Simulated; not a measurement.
# CdZn2, PBE: a self-consistent calculation at fixed positions

Program: an electronic-structure code (development build), plane waves with its own PAW datasets. The cell is a known structure type with other elements put in, then strained and with its atoms displaced. It was generated, and needn't be a real material.

## Input

Lengths are in Å, energies in eV and positions fractional. Keys for the starting density, mixing and convergence are left out.

```yaml
crystal:
  lattice:
    - [-0.042779, 3.544765, -0.00996]
    - [3.565639, -0.042779, 0.01766]
    - [1.730012, 1.768712, -6.278969]
  atoms:
    - { symbol: Cd, position: [0.069903, 0.93928, 0.021035] }
    - { symbol: Zn, position: [0.321841, 0.332025, 0.25004] }
    - { symbol: Zn, position: [0.534168, 0.618334, 0.759475] }
kpoints:
  mp_grid: { grid: [5, 5, 3], shift: [0.5, 0.5, 0.5] }
magnetization:
  spin_polarized: false
scf:
  occupations: { method: fermi_dirac }
  lower_state_search: "off"
hamiltonian:
  pseudopotentials: { kind: paw }
  xc: pbe
basis:
  ecutwfc: 420
```

## Result

- Free energy: -14890.9310 eV per cell, -4963.6437 eV per atom (its zero depends on the PAW datasets)
- Energy extrapolated to zero smearing: -14890.9055 eV per cell
- Valence electrons: 44
- k-points at the start of the run: 38
- Spin: not polarised

Electrons near each atom are the smooth valence density's integral over a sphere (radii in Å: Cd 1.40, Zn 1.40). The spheres may overlap, only waves up to 11 Å⁻¹ are summed, and the values aren't ionic charges.

| Atom | Electrons |
|---|---|
| Cd 1 | 18.79 |
| Zn 2 | 10.97 |
| Zn 3 | 10.93 |

Long-wave Fourier components of the smooth valence density, as its integral over the cell times exp(-iG·r), in electrons:

| h k l | d, Å | Re | Im |
|---|---|---|---|
| 0 0 1 | 6.282 | 18.5 | -2.39 |
| 0 1 0 | 3.438 | 2.48 | 3.71 |
| 0 1 1 | 3.421 | -0.17 | 1.80 |
| 1 0 1 | 3.416 | 1.72 | -12.6 |
| 1 0 0 | 3.406 | 0.48 | -12.4 |
| 0 0 2 | 3.141 | -3.81 | -2.59 |
| 0 1 -1 | 2.728 | 22.8 | 8.39 |
| 1 0 2 | 2.713 | 20.4 | -3.56 |
| 0 1 2 | 2.701 | 21.3 | 2.32 |
| 1 0 -1 | 2.698 | 20.1 | 0.56 |
| 1 -1 0 | 2.544 | 22.2 | -4.32 |
| 1 1 1 | 2.484 | 23.9 | 5.99 |
| 1 -1 1 | 2.367 | 3.62 | -9.81 |
| 1 -1 -1 | 2.349 | 12.1 | -5.78 |

This state isn't known to be the ground state.
